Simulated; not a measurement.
# Au2Si2Nd, PBE: a self-consistent calculation at fixed positions

Program: an electronic-structure code (development build), plane waves with its own PAW datasets. The cell is disordered. It was generated, and needn't be a real material.

## Input

Lengths are in Å, energies in eV and positions fractional. Keys for the starting density, mixing and convergence are left out.

```yaml
crystal:
  lattice:
    - [4.617482, 0.580988, 0.529605]
    - [0.473352, 4.976134, 0.873794]
    - [-0.154897, -0.910367, 4.199679]
  atoms:
    - { symbol: Au, position: [0.155691, 0.643033, 0.94695] }
    - { symbol: Au, position: [0.133054, 0.151755, 0.040411] }
    - { symbol: Si, position: [0.698182, 0.484788, 0.86587] }
    - { symbol: Si, position: [0.452547, 0.496669, 0.401482] }
    - { symbol: Nd, position: [0.734721, 0.939495, 0.494139], spin: 3.0 }
kpoints:
  mp_grid: { grid: [4, 4, 4], shift: [0.0, 0.0, 0.0] }
magnetization:
  spin_polarized: true
scf:
  occupations: { method: fermi_dirac, width: 0.0254 }
hamiltonian:
  pseudopotentials: { kind: paw }
  xc: pbe
basis:
  ecutwfc: 420
```

## Result

- Free energy: -34901.8402 eV per cell, -6980.3680 eV per atom (its zero depends on the PAW datasets)
- Energy extrapolated to zero smearing: -34901.8352 eV per cell
- Valence electrons: 60
- k-points at the start of the run: 36
- Spin: collinear
- Total spin moment of the cell: about 3.4 μB

Electrons near each atom are the smooth valence density's integral over a sphere (radii in Å: Au 1.40, Si 1.40, Nd 1.40). The spheres may overlap, only waves up to 11 Å⁻¹ are summed, and the values aren't ionic charges. The spin moments are the program's own, from other spheres that don't overlap.

| Atom | Electrons | Spin moment, μB |
|---|---|---|
| Au 1 | 18.24 | 0.00 |
| Au 2 | 18.01 | 0.00 |
| Si 3 | 3.68 | 0.00 |
| Si 4 | 3.54 | 0.01 |
| Nd 5 | 11.63 | 3.23 |

Long-wave Fourier components of the smooth valence density, as its integral over the cell times exp(-iG·r), in electrons:

| h k l | d, Å | Re | Im |
|---|---|---|---|
| 0 1 0 | 4.927 | 3.78 | 2.94 |
| 1 0 0 | 4.547 | 14.8 | -12.7 |
| 0 0 1 | 4.288 | 18.6 | 1.13 |
| 1 1 0 | 3.820 | -0.22 | 6.08 |
| 0 1 -1 | 3.328 | -1.21 | 1.47 |
| 1 0 1 | 3.218 | 16.2 | -24.0 |
| 0 1 1 | 3.149 | -12.0 | -7.94 |
| 1 0 -1 | 3.030 | 15.0 | -23.9 |
| 1 -1 0 | 3.007 | 3.16 | 7.81 |
| 1 1 1 | 2.863 | -2.01 | -5.20 |
| 1 1 -1 | 2.842 | 8.41 | -8.29 |
| 1 -1 1 | 2.552 | -0.89 | -9.54 |
| 0 2 0 | 2.463 | -0.98 | -14.7 |
| 1 2 0 | 2.418 | -21.3 | -3.58 |

This state isn't known to be the ground state. An open f shell has many self-consistent states, and a run often ends in a higher one.
